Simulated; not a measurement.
# O4Cl2Cd2Bi2, a composed functional: a self-consistent calculation at fixed positions

Program: an electronic-structure code (development build), plane waves with its own PAW datasets. The cell matches entry 2012362 of the Crystallography Open Database, at 0.976 times its volume per atom.

## Input

Lengths are in Å, energies in eV and positions fractional. Keys for the starting density, mixing and convergence are left out.

```yaml
crystal:
  lattice:
    - [7.527315, 0.0, 0.0]
    - [0.0, 4.106701, 0.0]
    - [-1.201406, 0.0, 5.889813]
  atoms:
    - { symbol: O, position: [0.864, 0.25, 0.513] }
    - { symbol: O, position: [0.136, 0.75, 0.487] }
    - { symbol: O, position: [0.4, 0.25, 0.555] }
    - { symbol: O, position: [0.6, 0.75, 0.445] }
    - { symbol: Cl, position: [0.8182, 0.75, 0.036] }
    - { symbol: Cl, position: [0.1818, 0.25, 0.964] }
    - { symbol: Cd, position: [0.9092, 0.75, 0.6637] }
    - { symbol: Cd, position: [0.0908, 0.25, 0.3363] }
    - { symbol: Bi, position: [0.5954, 0.25, 0.3101] }
    - { symbol: Bi, position: [0.4046, 0.75, 0.6899] }
kpoints:
  mp_grid: { grid: [2, 3, 2], shift: [0, 0, 0] }
magnetization:
  spin_polarized: false
scf:
  occupations: { method: fermi_dirac, width: 0.0454 }
hamiltonian:
  pseudopotentials: { kind: paw }
  xc:
    exchange: hjs_pbesol
    correlation: pbesol
    exx: { coeff: 0.279, omega: 0.244 }
basis:
  ecutwfc: 420
```

## Result

The hybrid ran on the mesh above. Its free energy and density were then corrected to a 3×5×3 mesh, by adding the change that a PBEsol run showed between the two meshes.

- Free energy: -45387.9553 eV per cell, -4538.7955 eV per atom (its zero depends on the PAW datasets)
- Valence electrons: 108
- k-points at the start of the run: 8
- Spin: not polarised

Electrons near each atom are the smooth valence density's integral over a sphere (radii in Å: O 0.95, Cl 1.28, Cd 1.40, Bi 1.40). The spheres may overlap, only waves up to 11 Å⁻¹ are summed, and the values aren't ionic charges.

| Atom | Electrons |
|---|---|
| O 1 | 5.69 |
| O 2 | 5.69 |
| O 3 | 5.72 |
| O 4 | 5.72 |
| Cl 5 | 6.24 |
| Cl 6 | 6.24 |
| Cd 7 | 18.74 |
| Cd 8 | 18.74 |
| Bi 9 | 12.77 |
| Bi 10 | 12.77 |

Long-wave Fourier components of the smooth valence density, as the integral over the cell of the density times exp(-iG·r), in electrons:

| h k l | d, Å | Re | Im |
|---|---|---|---|
| 1 0 0 | 7.375 | 13.0 | 0.00 |
| 0 0 1 | 5.890 | -37.6 | 0.00 |
| 1 0 -1 | 5.129 | -2.22 | 0.00 |
| 1 0 1 | 4.210 | -3.06 | 0.00 |
| 2 0 0 | 3.688 | 15.3 | 0.00 |
| 1 1 0 | 3.588 | -12.0 | 0.00 |
| 1 -1 0 | 3.588 | 12.0 | 0.00 |
| 2 0 -1 | 3.451 | 25.3 | 0.00 |
| 0 1 1 | 3.369 | -35.1 | 0.00 |
| 0 1 -1 | 3.369 | 35.1 | 0.00 |
| 1 1 -1 | 3.206 | 4.34 | 0.00 |
| 1 -1 -1 | 3.206 | -4.34 | 0.00 |
| 1 0 -2 | 2.945 | -5.60 | 0.00 |
| 0 0 2 | 2.945 | -1.80 | 0.00 |

This state isn't known to be the ground state.
